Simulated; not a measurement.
# Bi4Ti2Sr2, PBE with spin-orbit coupling: a self-consistent calculation at fixed positions

Program: an electronic-structure code (development build), plane waves with its own PAW datasets. The cell is a known structure type with other elements put in, at an estimated volume. It was generated, and needn't be a real material.

## Input

Lengths are in Å, energies in eV and positions fractional. Keys for the starting density, mixing and convergence are left out.

```yaml
crystal:
  lattice:
    - [4.596171, 0.0, 0.0]
    - [2.298085, -5.626629, 0.0]
    - [0.0, 0.0, -8.329537]
  atoms:
    - { symbol: Bi, position: [0.14675, 0.7065, 0.44842] }
    - { symbol: Bi, position: [0.85325, 0.2935, 0.94842] }
    - { symbol: Bi, position: [0.85325, 0.2935, 0.55158] }
    - { symbol: Bi, position: [0.14675, 0.7065, 0.05158] }
    - { symbol: Ti, position: [0.28169, 0.43662, 0.75], spin: 1, spin_axis: [0.33766, -0.8888, 0.30987] }
    - { symbol: Ti, position: [0.71831, 0.56338, 0.25], spin: 1, spin_axis: [0.33766, -0.8888, 0.30987] }
    - { symbol: Sr, position: [0.43484, 0.13032, 0.25] }
    - { symbol: Sr, position: [0.56516, 0.86968, 0.75] }
kpoints:
  mp_grid: { grid: [4, 3, 2], shift: [0.5, 0.5, 0.5] }
magnetization:
  noncollinear: true
  spin_orbit: true
scf:
  occupations: { method: cold, width: 0.0454 }
hamiltonian:
  pseudopotentials: { kind: paw_fr }
  xc: pbe
basis:
  ecutwfc: 420
```

## Result

- Free energy: -61844.3371 eV per cell, -7730.5421 eV per atom (its zero depends on the PAW datasets)
- Energy extrapolated to zero smearing: -61844.3374 eV per cell
- Valence electrons: 104
- k-points at the start of the run: 12
- Spin: spinor wavefunctions
- Total spin moment of the cell: about (-0.1, -2.1, 0.0) μB

Electrons near each atom are the smooth valence density's integral over a sphere (radii in Å: Bi 1.40, Ti 1.40, Sr 1.40). The spheres may overlap, only waves up to 11 Å⁻¹ are summed, and the values aren't ionic charges. The spin moments are the program's own, under a smooth weight round each atom that overlaps its neighbours', so an atom can show some of a neighbour's spin and they needn't add up to the total.

| Atom | Electrons | Spin moment (x, y, z), μB |
|---|---|---|
| Bi 1 | 13.04 | 0.00, 0.01, 0.00 |
| Bi 2 | 13.04 | 0.00, 0.01, 0.00 |
| Bi 3 | 13.04 | 0.00, 0.01, 0.00 |
| Bi 4 | 13.04 | 0.00, 0.01, 0.00 |
| Ti 5 | 10.83 | -0.04, -0.75, 0.00 |
| Ti 6 | 10.83 | -0.04, -0.75, 0.00 |
| Sr 7 | 8.08 | 0.00, -0.03, 0.00 |
| Sr 8 | 8.08 | 0.00, -0.03, 0.00 |

Long-wave Fourier components of the smooth valence density, as its integral over the cell times exp(-iG·r), in electrons:

| h k l | d, Å | Re | Im |
|---|---|---|---|
| 0 1 0 | 5.627 | -21.6 | 0.00 |
| 0 1 1 | 4.662 | 11.2 | 0.00 |
| 0 1 -1 | 4.662 | -11.2 | 0.00 |
| 1 0 0 | 4.255 | 10.4 | 0.00 |
| 1 1 0 | 4.255 | 10.4 | 0.00 |
| 0 0 2 | 4.165 | 2.82 | 0.00 |
| 1 0 1 | 3.789 | 2.23 | 0.00 |
| 1 0 -1 | 3.789 | -2.23 | 0.00 |
| 1 1 1 | 3.789 | -2.22 | 0.00 |
| 1 1 -1 | 3.789 | 2.22 | 0.00 |
| 0 1 2 | 3.348 | -0.18 | 0.00 |
| 0 1 -2 | 3.348 | -0.18 | 0.00 |
| 1 0 2 | 2.976 | 26.4 | 0.00 |
| 1 0 -2 | 2.976 | 26.4 | 0.00 |

This state isn't known to be the ground state.
